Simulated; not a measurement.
# As8Tm2B2, PBE: a self-consistent calculation at fixed positions

Program: an electronic-structure code (development build), plane waves with its own PAW datasets. The cell is a known structure type with other elements put in, then strained and with its atoms displaced. It was generated, and needn't be a real material.

## Input

Lengths are in Å, energies in eV and positions fractional. Keys for the starting density, mixing and convergence are left out.

```yaml
crystal:
  lattice:
    - [5.751302, -0.124274, -0.017734]
    - [-2.983276, 5.015917, 0.029183]
    - [-0.024731, 0.032715, 8.111421]
  atoms:
    - { symbol: As, position: [0.342036, 0.702598, 0.998107] }
    - { symbol: As, position: [0.707015, 0.374786, 0.015598] }
    - { symbol: Tm, position: [0.99558, 0.993442, 0.009141] }
    - { symbol: As, position: [0.497163, 0.995907, 0.302178] }
    - { symbol: As, position: [0.498343, 0.513175, 0.302152] }
    - { symbol: As, position: [0.995438, 0.493437, 0.296709] }
    - { symbol: As, position: [0.008734, 0.50636, 0.711576] }
    - { symbol: As, position: [0.476591, 0.470622, 0.714148] }
    - { symbol: As, position: [0.516199, 0.990977, 0.72397] }
    - { symbol: B, position: [0.332708, 0.665519, 0.49866] }
    - { symbol: B, position: [0.657895, 0.325828, 0.496662] }
    - { symbol: Tm, position: [0.008025, 0.999454, 0.491868] }
kpoints:
  mp_grid: { grid: [4, 4, 3], shift: [0.0, 0.5, 0.5] }
magnetization:
  spin_polarized: false
scf:
  occupations: { method: fermi_dirac }
  lower_state_search: "off"
hamiltonian:
  pseudopotentials: { kind: paw }
  xc: pbe
basis:
  ecutwfc: 420
```

## Result

- Free energy: -64981.0004 eV per cell, -5415.0834 eV per atom (its zero depends on the PAW datasets)
- Energy extrapolated to zero smearing: -64980.6085 eV per cell
- Valence electrons: 172
- k-points at the start of the run: 24
- Spin: not polarised

Electrons near each atom are the smooth valence density's integral over a sphere (radii in Å: As 1.40, Tm 1.40, B 1.15). The spheres may overlap, only waves up to 11 Å⁻¹ are summed, and the values aren't ionic charges.

| Atom | Electrons |
|---|---|
| As 1 | 13.92 |
| As 2 | 13.90 |
| Tm 3 | 20.76 |
| As 4 | 14.08 |
| As 5 | 14.03 |
| As 6 | 14.06 |
| As 7 | 13.95 |
| As 8 | 13.90 |
| As 9 | 13.95 |
| B 10 | 2.66 |
| B 11 | 2.60 |
| Tm 12 | 20.79 |

Long-wave Fourier components of the smooth valence density, as its integral over the cell times exp(-iG·r), in electrons:

| h k l | d, Å | Re | Im |
|---|---|---|---|
| 0 0 1 | 8.111 | 0.81 | -2.48 |
| 1 -1 0 | 5.066 | -3.09 | 0.53 |
| 0 1 0 | 4.950 | -1.10 | 3.72 |
| 1 0 0 | 4.880 | 0.97 | -0.15 |
| 1 -1 -1 | 4.315 | -4.51 | 0.49 |
| 1 -1 1 | 4.279 | -7.59 | -2.73 |
| 0 1 1 | 4.240 | -2.28 | 2.73 |
| 0 1 -1 | 4.211 | -3.94 | 4.86 |
| 1 0 -1 | 4.183 | -4.12 | 5.55 |
| 1 0 1 | 4.179 | 0.68 | 1.15 |
| 0 0 2 | 4.056 | 2.88 | 4.38 |
| 1 -1 -2 | 3.180 | 39.6 | -2.69 |
| 1 -1 2 | 3.152 | 35.1 | -5.84 |
| 0 1 2 | 3.149 | 35.2 | 5.00 |

This state isn't known to be the ground state.
